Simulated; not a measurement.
# I4O10Br2Bi4Lu2, LDA: a self-consistent calculation at fixed positions

Program: an electronic-structure code (development build), plane waves with its own PAW datasets. The cell is a stack of two films. It was generated, and needn't be a real material.

## Input

Lengths are in Å, energies in eV and positions fractional. Keys for the starting density, mixing and convergence are left out.

```yaml
crystal:
  lattice:
    - [3.69588, -0.004575, 0.021763]
    - [-0.004843, 3.962356, -0.069969]
    - [0.16784, -0.509776, 28.093193]
  atoms:
    - { symbol: I, position: [0.995161, 0.50521, 0.180481] }
    - { symbol: I, position: [0.53494, 0.019958, 0.116781] }
    - { symbol: O, position: [0.508169, 0.514652, 0.142213] }
    - { symbol: O, position: [0.036559, 0.029484, 0.158587] }
    - { symbol: Br, position: [0.524323, 0.539532, 0.248386] }
    - { symbol: Br, position: [0.06136, 0.018882, 0.050479] }
    - { symbol: Bi, position: [0.289277, 0.679104, 0.546219] }
    - { symbol: Bi, position: [0.31461, 0.636816, 0.867879] }
    - { symbol: Bi, position: [0.278305, 0.658774, 0.37872] }
    - { symbol: Bi, position: [0.271515, 0.632546, 0.712608] }
    - { symbol: I, position: [0.819365, 0.142425, 0.457098] }
    - { symbol: I, position: [0.789262, 0.145518, 0.789982] }
    - { symbol: O, position: [0.331281, 0.158764, 0.580242] }
    - { symbol: O, position: [0.281418, 0.185234, 0.912908] }
    - { symbol: O, position: [0.800176, 0.658862, 0.578901] }
    - { symbol: O, position: [0.806633, 0.617818, 0.911629] }
    - { symbol: O, position: [0.313499, 0.143082, 0.34119] }
    - { symbol: O, position: [0.369296, 0.147696, 0.67749] }
    - { symbol: O, position: [0.78237, 0.651103, 0.335704] }
    - { symbol: O, position: [0.777993, 0.638889, 0.668725] }
    - { symbol: Lu, position: [0.814771, 0.166739, 0.622017] }
    - { symbol: Lu, position: [0.767589, 0.155573, 0.959977] }
kpoints:
  mp_grid: { grid: [5, 5, 1], shift: [0.0, 0.0, 0.0] }
magnetization:
  spin_polarized: false
scf:
  occupations: { method: fermi_dirac }
  lower_state_search: "off"
hamiltonian:
  pseudopotentials: { kind: paw }
  xc: lda
basis:
  ecutwfc: 420
```

## Result

- Free energy: -117685.0818 eV per cell, -5349.3219 eV per atom (its zero depends on the PAW datasets)
- Energy extrapolated to zero smearing: -117684.9406 eV per cell
- Valence electrons: 252
- k-points at the start of the run: 13
- Spin: not polarised

Electrons near each atom are the smooth valence density's integral over a sphere (radii in Å: I 1.40, O 0.95, Br 1.40, Bi 1.40, Lu 1.40). The spheres may overlap, only waves up to 11 Å⁻¹ are summed, and the values aren't ionic charges.

| Atom | Electrons |
|---|---|
| I 1 | 15.43 |
| I 2 | 15.46 |
| O 3 | 5.77 |
| O 4 | 5.77 |
| Br 5 | 6.04 |
| Br 6 | 6.22 |
| Bi 7 | 13.04 |
| Bi 8 | 12.76 |
| Bi 9 | 12.80 |
| Bi 10 | 12.83 |
| I 11 | 15.11 |
| I 12 | 15.14 |
| O 13 | 5.77 |
| O 14 | 5.64 |
| O 15 | 5.81 |
| O 16 | 5.65 |
| O 17 | 5.42 |
| O 18 | 5.66 |
| O 19 | 5.46 |
| O 20 | 5.67 |
| Lu 21 | 23.15 |
| Lu 22 | 22.84 |

Long-wave Fourier components of the smooth valence density, as its integral over the cell times exp(-iG·r), in electrons:

| h k l | d, Å | Re | Im |
|---|---|---|---|
| 0 0 1 | 28.078 | -3.24 | 21.7 |
| 0 0 2 | 14.039 | 6.44 | -24.6 |
| 0 0 3 | 9.360 | -1.27 | 18.5 |
| 0 0 4 | 7.020 | -49.2 | 28.8 |
| 0 0 5 | 5.616 | 11.3 | 39.0 |
| 0 0 6 | 4.680 | 4.01 | 24.2 |
| 0 0 7 | 4.011 | -4.03 | -3.84 |
| 0 1 0 | 3.960 | 11.7 | -23.0 |
| 0 1 -1 | 3.941 | -5.14 | -20.7 |
| 0 1 1 | 3.902 | 23.0 | -0.41 |
| 0 1 -2 | 3.848 | 34.4 | -6.74 |
| 0 1 2 | 3.776 | 18.7 | -24.2 |
| 1 0 0 | 3.696 | 4.86 | 25.1 |
| 0 1 -3 | 3.695 | 2.93 | 3.80 |

This state isn't known to be the ground state.
